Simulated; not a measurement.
# Sn2LaNi2, PBE: a self-consistent calculation at fixed positions

Program: an electronic-structure code (development build), plane waves with its own PAW datasets. The cell is strained, with displaced atoms. It was generated, and needn't be a real material.

## Input

Lengths are in Å, energies in eV and positions fractional. Keys for the starting density, mixing and convergence are left out.

```yaml
crystal:
  lattice:
    - [-0.00356, 4.481504, -0.000634]
    - [4.484825, -0.00356, 0.006499]
    - [2.23321, 2.239696, -5.122938]
  atoms:
    - { symbol: Sn, position: [0.413469, 0.336915, 0.280176] }
    - { symbol: Sn, position: [0.576248, 0.608525, 0.813532] }
    - { symbol: La, position: [0.044691, 0.947397, 0.004034] }
    - { symbol: Ni, position: [0.69608, 0.256312, 0.487846] }
    - { symbol: Ni, position: [0.223276, 0.729905, 0.514437] }
kpoints:
  mp_grid: { grid: [5, 5, 4], shift: [0.0, 0.5, 0.5] }
magnetization:
  spin_polarized: false
scf:
  occupations: { method: gaussian, width: 0.2695 }
  lower_state_search: "off"
hamiltonian:
  pseudopotentials: { kind: paw }
  xc: pbe
basis:
  ecutwfc: 420
```

## Result

- Free energy: -29977.3938 eV per cell, -5995.4788 eV per atom (its zero depends on the PAW datasets)
- Energy extrapolated to zero smearing: -29977.3307 eV per cell
- Valence electrons: 75
- k-points at the start of the run: 50
- Spin: not polarised

Electrons near each atom are the smooth valence density's integral over a sphere (radii in Å: Sn 1.40, La 1.40, Ni 1.38). The spheres may overlap, only waves up to 11 Å⁻¹ are summed, and the values aren't ionic charges.

| Atom | Electrons |
|---|---|
| Sn 1 | 12.99 |
| Sn 2 | 12.58 |
| La 3 | 8.24 |
| Ni 4 | 17.93 |
| Ni 5 | 17.53 |

Long-wave Fourier components of the smooth valence density, as its integral over the cell times exp(-iG·r), in electrons:

| h k l | d, Å | Re | Im |
|---|---|---|---|
| 0 0 1 | 5.126 | -22.7 | -0.64 |
| 0 1 0 | 4.113 | -10.0 | -0.39 |
| 1 0 1 | 4.107 | -0.49 | 2.44 |
| 1 0 0 | 4.106 | -14.5 | -2.94 |
| 0 1 1 | 4.104 | -10.8 | 3.91 |
| 1 -1 0 | 3.173 | -7.53 | -10.6 |
| 1 1 1 | 3.168 | -5.48 | -9.45 |
| 0 1 -1 | 2.722 | 16.5 | 5.94 |
| 1 0 2 | 2.718 | 6.24 | -8.55 |
| 1 0 -1 | 2.717 | 8.77 | 1.02 |
| 0 1 2 | 2.714 | 11.9 | -1.96 |
| 1 -1 1 | 2.700 | 23.9 | 4.64 |
| 1 1 0 | 2.697 | 30.9 | 8.34 |
| 1 -1 -1 | 2.695 | 34.1 | 4.83 |

This state isn't known to be the ground state.
